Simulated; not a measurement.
# K2Fe3S6, PBEsol: a self-consistent calculation at fixed positions

Program: an electronic-structure code (development build), plane waves with its own PAW datasets. The cell is a crystal's, with a point defect. It was generated, and needn't be a real material.

## Input

Lengths are in Å, energies in eV and positions fractional. Keys for the starting density, mixing and convergence are left out.

```yaml
crystal:
  lattice:
    - [4.647219, 5.619811, 0.090687]
    - [4.450748, -5.458466, -0.005915]
    - [-0.050878, -0.047613, -5.73057]
  atoms:
    - { symbol: K, position: [0.665171, 0.33342, 0.774396] }
    - { symbol: K, position: [0.328457, 0.682244, 0.253682] }
    - { symbol: Fe, position: [0.857834, 0.863899, 0.014932] }
    - { symbol: Fe, position: [0.154313, 0.154003, 0.503322] }
    - { symbol: Fe, position: [0.144668, 0.145658, 0.006799] }
    - { symbol: S, position: [0.108069, 0.868225, 0.75076] }
    - { symbol: S, position: [0.869256, 0.129184, 0.249366] }
    - { symbol: S, position: [0.621332, 0.834103, 0.741786] }
    - { symbol: S, position: [0.394991, 0.156505, 0.24894] }
    - { symbol: S, position: [0.814933, 0.603077, 0.258841] }
    - { symbol: S, position: [0.172046, 0.411222, 0.738109] }
kpoints:
  mp_grid: { grid: [3, 3, 3], shift: [0.5, 0.5, 0.0] }
magnetization:
  spin_polarized: false
scf:
  occupations: { method: fermi_dirac, width: 0.0336 }
  lower_state_search: "off"
hamiltonian:
  pseudopotentials: { kind: paw }
  xc: pbesol
basis:
  ecutwfc: 420
```

## Result

- Free energy: -21690.4183 eV per cell, -1971.8562 eV per atom (its zero depends on the PAW datasets)
- Energy extrapolated to zero smearing: -21690.3912 eV per cell
- Valence electrons: 102
- k-points at the start of the run: 14
- Spin: not polarised

Electrons near each atom are the smooth valence density's integral over a sphere (radii in Å: K 1.40, Fe 1.40, S 1.32). The spheres may overlap, only waves up to 11 Å⁻¹ are summed, and the values aren't ionic charges.

| Atom | Electrons |
|---|---|
| K 1 | 7.78 |
| K 2 | 7.78 |
| Fe 3 | 15.69 |
| Fe 4 | 15.56 |
| Fe 5 | 15.61 |
| S 6 | 5.13 |
| S 7 | 5.15 |
| S 8 | 5.06 |
| S 9 | 5.22 |
| S 10 | 5.06 |
| S 11 | 5.19 |

Long-wave Fourier components of the smooth valence density, as its integral over the cell times exp(-iG·r), in electrons:

| h k l | d, Å | Re | Im |
|---|---|---|---|
| 1 0 0 | 7.151 | 23.4 | -11.4 |
| 0 1 0 | 6.908 | 24.0 | -11.7 |
| 0 0 1 | 5.729 | 14.4 | -1.74 |
| 1 -1 0 | 5.536 | 37.8 | 0.06 |
| 1 1 0 | 4.546 | -4.55 | -12.0 |
| 1 0 -1 | 4.526 | 11.6 | 12.1 |
| 1 0 1 | 4.418 | 5.45 | 11.5 |
| 0 1 -1 | 4.417 | 5.21 | 11.2 |
| 0 1 1 | 4.403 | 13.3 | 7.35 |
| 1 -1 -1 | 4.014 | 9.48 | -0.33 |
| 1 -1 1 | 3.949 | 15.1 | -0.97 |
| 1 1 -1 | 3.592 | 1.86 | 11.5 |
| 2 0 0 | 3.576 | -18.8 | -12.1 |
| 1 1 1 | 3.531 | -0.83 | 11.7 |

This state isn't known to be the ground state.
